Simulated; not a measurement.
# B2Ru3Lu, r2SCAN: a self-consistent calculation at fixed positions

Program: an electronic-structure code (development build), plane waves with its own PAW datasets. The cell is a known structure type with other elements put in, at an estimated volume. It was generated, and needn't be a real material.

## Input

Lengths are in Å, energies in eV and positions fractional. Keys for the starting density, mixing and convergence are left out.

```yaml
crystal:
  lattice:
    - [5.39277002, 0.0, 0.0]
    - [-2.69638551, 4.67027701, 0.0]
    - [0.0, 0.0, 3.02904603]
  atoms:
    - { symbol: B, position: [0.3333, 0.6667, 0.0] }
    - { symbol: B, position: [0.6666, 0.3333, 0.0] }
    - { symbol: Ru, position: [0.5, 0.0, 0.5] }
    - { symbol: Ru, position: [0.5, 0.5, 0.5] }
    - { symbol: Ru, position: [0.0, 0.5, 0.5] }
    - { symbol: Lu, position: [0.0, 0.0, 0.0] }
kpoints:
  mp_grid: { grid: [4, 4, 6], shift: [0.0, 0.0, 0.0] }
magnetization:
  spin_polarized: false
scf:
  occupations: { method: fermi_dirac }
  lower_state_search: "off"
hamiltonian:
  pseudopotentials: { kind: paw }
  xc: r2scan
basis:
  ecutwfc: 500
```

## Result

- Free energy: -32732.0190 eV per cell, -5455.3365 eV per atom (its zero depends on the PAW datasets)
- Energy extrapolated to zero smearing: -32731.9534 eV per cell
- Valence electrons: 79
- k-points at the start of the run: 28
- Spin: not polarised

Electrons near each atom are the smooth valence density's integral over a sphere (radii in Å: B 1.15, Ru 1.40, Lu 1.40). The spheres may overlap, only waves up to 11 Å⁻¹ are summed, and the values aren't ionic charges.

| Atom | Electrons |
|---|---|
| B 1 | 3.22 |
| B 2 | 3.22 |
| Ru 3 | 15.64 |
| Ru 4 | 15.64 |
| Ru 5 | 15.64 |
| Lu 6 | 22.95 |

Long-wave Fourier components of the smooth valence density, as its integral over the cell times exp(-iG·r), in electrons:

| h k l | d, Å | Re | Im |
|---|---|---|---|
| 0 1 0 | 4.670 | 5.90 | 0.00 |
| 1 0 0 | 4.670 | 5.90 | 0.00 |
| 1 -1 0 | 4.670 | 5.90 | 0.00 |
| 0 0 1 | 3.029 | -9.18 | 0.00 |
| 1 1 0 | 2.696 | 9.48 | 0.00 |
| 1 -2 0 | 2.696 | 9.48 | 0.00 |
| 2 -1 0 | 2.696 | 9.48 | 0.00 |
| 0 1 1 | 2.541 | 22.5 | 0.00 |
| 0 1 -1 | 2.541 | 22.5 | 0.00 |
| 1 0 1 | 2.541 | 22.5 | 0.00 |
| 1 0 -1 | 2.541 | 22.5 | 0.00 |
| 1 -1 1 | 2.541 | 22.5 | 0.00 |
| 1 -1 -1 | 2.541 | 22.5 | 0.00 |
| 0 2 0 | 2.335 | 35.4 | 0.00 |

This state isn't known to be the ground state.
